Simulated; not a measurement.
# Zr2, a composed functional: a self-consistent calculation at fixed positions

Program: an electronic-structure code (development build), plane waves with its own PAW datasets. The system is an isolated atom, molecule or cluster in a periodic box.

## Input

Lengths are in Å, energies in eV and positions fractional. Keys for the starting density, mixing and convergence are left out.

```yaml
crystal:
  lattice:
    - [10.488984, 0.0, 0.0]
    - [0.0, 11.49348, 0.0]
    - [0.0, 0.0, 11.38306]
  atoms:
    - { symbol: Zr, position: [0.281623, 0.084019, 0.39443] }
    - { symbol: Zr, position: [0.383885, 0.823992, 0.213777] }
kpoints:
  mp_grid: { grid: [1, 1, 1], shift: [0.0, 0.0, 0.0] }
magnetization:
  spin_polarized: false
scf:
  occupations: { method: fermi_dirac }
  lower_state_search: "off"
hamiltonian:
  pseudopotentials: { kind: paw }
  xc: { exchange: rpw86, correlation: lyp }
basis:
  ecutwfc: 420
```

## Result

- Free energy: -8433.7636 eV per cell, -4216.8818 eV per atom (its zero depends on the PAW datasets)
- Energy extrapolated to zero smearing: -8433.3798 eV per cell
- Valence electrons: 24
- k-points at the start of the run: 1
- Spin: not polarised

Electrons near each atom are the smooth valence density's integral over a sphere (radii in Å: Zr 1.40). The spheres may overlap, only waves up to 11 Å⁻¹ are summed, and the values aren't ionic charges.

| Atom | Electrons |
|---|---|
| Zr 1 | 9.67 |
| Zr 2 | 9.67 |

Long-wave Fourier components of the smooth valence density, as its integral over the cell times exp(-iG·r), in electrons:

| h k l | d, Å | Re | Im |
|---|---|---|---|
| 0 1 0 | 11.493 | 14.8 | 4.40 |
| 0 0 1 | 11.383 | -6.31 | -17.8 |
| 1 0 0 | 10.489 | -10.4 | -18.2 |
| 0 1 1 | 8.088 | -0.21 | -4.04 |
| 0 1 -1 | 8.088 | -12.0 | 16.5 |
| 1 1 0 | 7.748 | -4.19 | -17.8 |
| 1 -1 0 | 7.748 | -6.40 | -6.10 |
| 1 0 1 | 7.714 | -13.1 | 15.3 |
| 1 0 -1 | 7.714 | 13.0 | -2.36 |
| 1 1 1 | 6.405 | -8.11 | 5.21 |
| 1 1 -1 | 6.405 | 19.4 | 2.12 |
| 1 -1 1 | 6.405 | -6.76 | 15.1 |
| 1 -1 -1 | 6.405 | -2.19 | 1.11 |
| 0 2 0 | 5.747 | -0.85 | -0.55 |

This state isn't known to be the ground state.
